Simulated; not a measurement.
# Rh3Bi3Tm3, r2SCAN: a self-consistent calculation at fixed positions

Program: an electronic-structure code (development build), plane waves with its own PAW datasets. The cell is a known structure type with other elements put in, at an estimated volume. It was generated, and needn't be a real material.

## Input

Lengths are in Å, energies in eV and positions fractional. Keys for the starting density, mixing and convergence are left out.

```yaml
crystal:
  lattice:
    - [3.913002, 6.777517, 0.0]
    - [-3.913002, 6.777517, 0.0]
    - [0.0, 0.0, 3.985117]
  atoms:
    - { symbol: Rh, position: [0.0, 0.0, 0.5] }
    - { symbol: Bi, position: [0.74116, 0.25884, 0.0] }
    - { symbol: Bi, position: [0.25884, 0.0, 0.0] }
    - { symbol: Bi, position: [0.0, 0.74116, 0.0] }
    - { symbol: Tm, position: [0.40473, 0.59527, 0.5] }
    - { symbol: Tm, position: [0.59527, 0.0, 0.5] }
    - { symbol: Tm, position: [0.0, 0.40473, 0.5] }
    - { symbol: Rh, position: [0.3333, 0.3334, 0.0] }
    - { symbol: Rh, position: [0.6667, 0.6666, 0.0] }
kpoints:
  mp_grid: { grid: [3, 3, 5], shift: [0.0, 0.0, 0.0] }
magnetization:
  spin_polarized: false
scf:
  occupations: { method: gaussian, width: 0.042 }
  lower_state_search: standard
hamiltonian:
  pseudopotentials: { kind: paw }
  xc: r2scan
basis:
  ecutwfc: 500
```

## Result

- Free energy: -95250.5488 eV per cell, -10583.3943 eV per atom (its zero depends on the PAW datasets)
- Energy extrapolated to zero smearing: -95250.5118 eV per cell
- Valence electrons: 165
- k-points at the start of the run: 23 (the crystal's symmetry wasn't imposed)
- Spin: not polarised

Electrons near each atom are the smooth valence density's integral over a sphere (radii in Å: Rh 1.40, Bi 1.40, Tm 1.40). The spheres may overlap, only waves up to 11 Å⁻¹ are summed, and the values aren't ionic charges.

| Atom | Electrons |
|---|---|
| Rh 1 | 16.29 |
| Bi 2 | 12.94 |
| Bi 3 | 12.94 |
| Bi 4 | 12.94 |
| Tm 5 | 20.81 |
| Tm 6 | 20.81 |
| Tm 7 | 20.81 |
| Rh 8 | 16.21 |
| Rh 9 | 16.21 |

Long-wave Fourier components of the smooth valence density, as its integral over the cell times exp(-iG·r), in electrons:

| h k l | d, Å | Re | Im |
|---|---|---|---|
| 0 1 0 | 6.777 | -2.16 | 0.00 |
| 1 0 0 | 6.777 | -2.14 | 0.00 |
| 1 1 0 | 6.777 | -2.14 | 0.00 |
| 0 0 1 | 3.985 | -10.6 | 0.00 |
| 1 -1 0 | 3.913 | 4.59 | 15.8 |
| 1 2 0 | 3.913 | 4.59 | 15.8 |
| 2 1 0 | 3.913 | 4.59 | -15.8 |
| 0 1 1 | 3.435 | -4.87 | 0.00 |
| 0 1 -1 | 3.435 | -4.87 | 0.00 |
| 1 0 1 | 3.435 | -4.85 | 0.00 |
| 1 0 -1 | 3.435 | -4.85 | 0.00 |
| 1 1 1 | 3.435 | -4.85 | 0.00 |
| 1 1 -1 | 3.435 | -4.85 | 0.00 |
| 0 2 0 | 3.389 | 20.2 | 0.00 |

This state isn't known to be the ground state.
